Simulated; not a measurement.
# YGe2Al2, PBE: a self-consistent calculation at fixed positions

Program: an electronic-structure code (development build), plane waves with its own PAW datasets. The cell is strained, with displaced atoms. It was generated, and needn't be a real material.

## Input

Lengths are in Å, energies in eV and positions fractional. Keys for the starting density, mixing and convergence are left out.

```yaml
crystal:
  lattice:
    - [4.0773, -0.059021, -0.067907]
    - [-2.089764, 3.647109, 0.111909]
    - [-0.108183, 0.143404, 6.628657]
  atoms:
    - { symbol: "Y", position: [0.058322, 0.996286, 0.007459] }
    - { symbol: Ge, position: [0.367194, 0.69842, 0.245494] }
    - { symbol: Ge, position: [0.698748, 0.411366, 0.759679] }
    - { symbol: Al, position: [0.299924, 0.659387, 0.656019] }
    - { symbol: Al, position: [0.629663, 0.277953, 0.352301] }
kpoints:
  mp_grid: { grid: [5, 5, 3], shift: [0.5, 0.0, 0.0] }
magnetization:
  spin_polarized: false
scf:
  occupations: { method: fermi_dirac }
  lower_state_search: "off"
hamiltonian:
  pseudopotentials: { kind: paw }
  xc: pbe
basis:
  ecutwfc: 420
```

## Result

- Free energy: -13514.2867 eV per cell, -2702.8573 eV per atom (its zero depends on the PAW datasets)
- Energy extrapolated to zero smearing: -13514.2499 eV per cell
- Valence electrons: 45
- k-points at the start of the run: 38
- Spin: not polarised

Electrons near each atom are the smooth valence density's integral over a sphere (radii in Å: Y 1.40, Ge 1.40, Al 1.40). The spheres may overlap, only waves up to 11 Å⁻¹ are summed, and the values aren't ionic charges.

| Atom | Electrons |
|---|---|
| Y 1 | 9.07 |
| Ge 2 | 13.34 |
| Ge 3 | 13.35 |
| Al 4 | 2.25 |
| Al 5 | 2.23 |

Long-wave Fourier components of the smooth valence density, as its integral over the cell times exp(-iG·r), in electrons:

| h k l | d, Å | Re | Im |
|---|---|---|---|
| 0 0 1 | 6.621 | 7.81 | -0.39 |
| 0 1 0 | 3.614 | -6.77 | 4.56 |
| 1 -1 0 | 3.592 | -2.99 | -3.56 |
| 1 0 0 | 3.508 | -5.51 | -0.22 |
| 0 0 2 | 3.311 | -15.1 | 0.13 |
| 0 1 1 | 3.231 | 19.3 | -5.74 |
| 1 -1 -1 | 3.225 | -12.3 | -4.84 |
| 0 1 -1 | 3.117 | -8.72 | 5.88 |
| 1 0 -1 | 3.109 | 21.1 | -5.06 |
| 1 -1 1 | 3.094 | 22.5 | -0.14 |
| 1 0 1 | 3.091 | -11.1 | 1.92 |
| 1 -1 -2 | 2.497 | 8.64 | -0.36 |
| 0 1 2 | 2.495 | 15.4 | -4.58 |
| 1 0 -2 | 2.416 | 13.5 | -2.62 |

This state isn't known to be the ground state.
